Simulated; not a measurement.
# FeGa17N18, PBE: a self-consistent calculation at fixed positions

Program: an electronic-structure code (development build), plane waves with its own PAW datasets. The cell is a crystal's, with a point defect. It was generated, and needn't be a real material.

## Input

Lengths are in Å, energies in eV and positions fractional. Keys for the starting density, mixing and convergence are left out.

```yaml
crystal:
  lattice:
    - [9.69253068, 0.0, 0.0]
    - [-4.84626534, 8.3939778, 0.0]
    - [0.0, 0.0, 5.21781235]
  atoms:
    - { symbol: Fe, position: [0.111111111, 0.888888889, 0.0], spin: 4.0 }
    - { symbol: Ga, position: [0.111111111, 0.222222222, 0.0] }
    - { symbol: Ga, position: [0.111111111, 0.555555556, 0.0] }
    - { symbol: Ga, position: [0.444444444, 0.888888889, 0.0] }
    - { symbol: Ga, position: [0.444444444, 0.222222222, 0.0] }
    - { symbol: Ga, position: [0.444444444, 0.555555556, 0.0] }
    - { symbol: Ga, position: [0.777777778, 0.888888889, 0.0] }
    - { symbol: Ga, position: [0.777777778, 0.222222222, 0.0] }
    - { symbol: Ga, position: [0.777777778, 0.555555556, 0.0] }
    - { symbol: Ga, position: [0.222222222, 0.777777778, 0.5] }
    - { symbol: Ga, position: [0.222222222, 0.111111111, 0.5] }
    - { symbol: Ga, position: [0.222222222, 0.444444444, 0.5] }
    - { symbol: Ga, position: [0.555555556, 0.777777778, 0.5] }
    - { symbol: Ga, position: [0.555555556, 0.111111111, 0.5] }
    - { symbol: Ga, position: [0.555555556, 0.444444444, 0.5] }
    - { symbol: Ga, position: [0.888888889, 0.777777778, 0.5] }
    - { symbol: Ga, position: [0.888888889, 0.111111111, 0.5] }
    - { symbol: Ga, position: [0.888888889, 0.444444444, 0.5] }
    - { symbol: "N", position: [0.111111111, 0.888888889, 0.379] }
    - { symbol: "N", position: [0.111111111, 0.222222222, 0.379] }
    - { symbol: "N", position: [0.111111111, 0.555555556, 0.379] }
    - { symbol: "N", position: [0.444444444, 0.888888889, 0.379] }
    - { symbol: "N", position: [0.444444444, 0.222222222, 0.379] }
    - { symbol: "N", position: [0.444444444, 0.555555556, 0.379] }
    - { symbol: "N", position: [0.777777778, 0.888888889, 0.379] }
    - { symbol: "N", position: [0.777777778, 0.222222222, 0.379] }
    - { symbol: "N", position: [0.777777778, 0.555555556, 0.379] }
    - { symbol: "N", position: [0.222222222, 0.777777778, 0.879] }
    - { symbol: "N", position: [0.222222222, 0.111111111, 0.879] }
    - { symbol: "N", position: [0.222222222, 0.444444444, 0.879] }
    - { symbol: "N", position: [0.555555556, 0.777777778, 0.879] }
    - { symbol: "N", position: [0.555555556, 0.111111111, 0.879] }
    - { symbol: "N", position: [0.555555556, 0.444444444, 0.879] }
    - { symbol: "N", position: [0.888888889, 0.777777778, 0.879] }
    - { symbol: "N", position: [0.888888889, 0.111111111, 0.879] }
    - { symbol: "N", position: [0.888888889, 0.444444444, 0.879] }
kpoints:
  mp_grid: { grid: [2, 2, 4], shift: [0.0, 0.0, 0.5] }
magnetization:
  spin_polarized: true
scf:
  occupations: { method: fermi_dirac }
hamiltonian:
  pseudopotentials: { kind: paw }
  xc: pbe
basis:
  ecutwfc: 420
total_charge: 1
```

## Result

- Free energy: -75727.6023 eV per cell, -2103.5445 eV per atom (its zero depends on the PAW datasets)
- Energy extrapolated to zero smearing: -75727.5274 eV per cell
- Valence electrons: 326
- k-points at the start of the run: 4
- Spin: collinear

Electrons near each atom are the smooth valence density's integral over a sphere (radii in Å: Fe 1.40, Ga 1.40, N 1.02). The spheres may overlap, only waves up to 11 Å⁻¹ are summed, and the values aren't ionic charges. The spin moments are the program's own, from other spheres that don't overlap.

| Atom | Electrons | Spin moment, μB |
|---|---|---|
| Fe 1 | 15.95 | 3.13 |
| Ga 2 | 12.77 | 0.00 |
| Ga 3 | 12.77 | 0.00 |
| Ga 4 | 12.77 | 0.00 |
| Ga 5 | 12.77 | 0.00 |
| Ga 6 | 12.78 | 0.00 |
| Ga 7 | 12.77 | 0.00 |
| Ga 8 | 12.77 | 0.00 |
| Ga 9 | 12.77 | 0.00 |
| Ga 10 | 12.77 | 0.01 |
| Ga 11 | 12.77 | 0.01 |
| Ga 12 | 12.79 | 0.00 |
| Ga 13 | 12.79 | 0.00 |
| Ga 14 | 12.79 | 0.00 |
| Ga 15 | 12.79 | 0.00 |
| Ga 16 | 12.77 | 0.01 |
| Ga 17 | 12.79 | 0.00 |
| Ga 18 | 12.79 | 0.00 |
| N 19 | 4.93 | 0.10 |
| N 20 | 4.95 | 0.00 |
| N 21 | 4.95 | 0.00 |
| N 22 | 4.95 | 0.00 |
| N 23 | 4.95 | 0.00 |
| N 24 | 4.96 | 0.00 |
| N 25 | 4.95 | 0.00 |
| N 26 | 4.95 | -0.01 |
| N 27 | 4.95 | 0.00 |
| N 28 | 4.93 | 0.08 |
| N 29 | 4.93 | 0.08 |
| N 30 | 4.95 | -0.01 |
| N 31 | 4.95 | -0.01 |
| N 32 | 4.95 | -0.01 |
| N 33 | 4.95 | -0.01 |
| N 34 | 4.93 | 0.08 |
| N 35 | 4.95 | -0.01 |
| N 36 | 4.95 | -0.01 |

Long-wave Fourier components of the smooth valence density, as its integral over the cell times exp(-iG·r), in electrons:

| h k l | d, Å | Re | Im |
|---|---|---|---|
| 0 1 0 | 8.394 | 2.18 | 1.81 |
| 1 0 0 | 8.394 | 2.18 | -1.81 |
| 1 -1 0 | 8.394 | 0.48 | -2.79 |
| 0 0 1 | 5.218 | 2.67 | -0.08 |
| 1 1 0 | 4.846 | 2.70 | 0.00 |
| 1 -2 0 | 4.846 | -1.35 | -2.34 |
| 2 -1 0 | 4.846 | -1.35 | -2.34 |
| 0 1 1 | 4.431 | 2.06 | 1.68 |
| 0 1 -1 | 4.431 | 2.01 | 1.69 |
| 1 0 1 | 4.431 | 2.01 | -1.69 |
| 1 0 -1 | 4.431 | 2.06 | -1.68 |
| 1 -1 1 | 4.431 | 0.43 | -2.63 |
| 1 -1 -1 | 4.431 | 0.46 | -2.58 |
| 0 2 0 | 4.197 | 0.54 | 2.51 |

This state isn't known to be the ground state.
